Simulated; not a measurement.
# PbPd2Sm, PBE +U: a self-consistent calculation at fixed positions

Program: an electronic-structure code (development build), plane waves with its own PAW datasets. The cell is a known structure type with other elements put in, at an estimated volume. It was generated, and needn't be a real material.

## Input

Lengths are in Å, energies in eV and positions fractional. Keys for the starting density, mixing and convergence are left out.

```yaml
crystal:
  lattice:
    - [0.0, 3.4566255, 3.4566255]
    - [3.4566255, 0.0, 3.4566255]
    - [3.4566255, 3.4566255, 0.0]
  atoms:
    - { symbol: Pb, position: [0.0, 0.0, 0.0], spin: 0.0 }
    - { symbol: Pd, position: [0.25, 0.25, 0.25], spin: 1.0 }
    - { symbol: Pd, position: [0.75, 0.75, 0.75], spin: 1.0 }
    - { symbol: Sm, position: [0.5, 0.5, 0.5], spin: 5.0 }
kpoints:
  mp_grid: { grid: [5, 5, 5], shift: [0.0, 0.0, 0.0] }
magnetization:
  spin_polarized: true
scf:
  occupations: { method: fermi_dirac }
hamiltonian:
  pseudopotentials: { kind: paw }
  xc: pbe
  hubbard:
    projectors: all-electron-ortho-atomic
    sites:
      - { species: Pd, l: d, u_eff: 3.23 }
      - { species: Sm, l: f, u_eff: 2.19 }
basis:
  ecutwfc: 420
```

## Result

- Free energy: -34096.5982 eV per cell, -8524.1495 eV per atom (its zero depends on the PAW datasets)
- Energy extrapolated to zero smearing: -34096.5237 eV per cell
- Valence electrons: 66
- k-points at the start of the run: 63 (the crystal's symmetry wasn't imposed)
- Spin: collinear
- Total spin moment of the cell: about 5.8 μB

Electrons near each atom are the smooth valence density's integral over a sphere (radii in Å: Pb 1.40, Pd 1.40, Sm 1.40). The spheres may overlap, only waves up to 11 Å⁻¹ are summed, and the values aren't ionic charges. The spin moments are the program's own, from other spheres that don't overlap.

| Atom | Electrons | Spin moment, μB |
|---|---|---|
| Pb 1 | 12.09 | 0.01 |
| Pd 2 | 17.35 | 0.01 |
| Pd 3 | 17.35 | 0.01 |
| Sm 4 | 13.79 | 5.52 |

Long-wave Fourier components of the smooth valence density, as its integral over the cell times exp(-iG·r), in electrons:

| h k l | d, Å | Re | Im |
|---|---|---|---|
| 0 0 1 | 3.991 | -1.38 | 0.00 |
| 0 1 0 | 3.991 | -1.38 | 0.00 |
| 1 0 0 | 3.991 | -1.38 | 0.00 |
| 1 1 1 | 3.991 | -1.38 | 0.00 |
| 0 1 1 | 3.457 | -7.53 | 0.00 |
| 1 0 1 | 3.457 | -7.53 | 0.00 |
| 1 1 0 | 3.457 | -7.52 | 0.00 |
| 0 1 -1 | 2.444 | 32.1 | 0.00 |
| 1 0 -1 | 2.444 | 32.1 | 0.00 |
| 1 1 2 | 2.444 | 32.1 | 0.00 |
| 1 2 1 | 2.444 | 32.1 | 0.00 |
| 1 -1 0 | 2.444 | 32.1 | 0.00 |
| 2 1 1 | 2.444 | 32.1 | 0.00 |
| 0 1 2 | 2.084 | -0.99 | 0.00 |

This state isn't known to be the ground state. An open f shell has many self-consistent states, and a run often ends in a higher one.
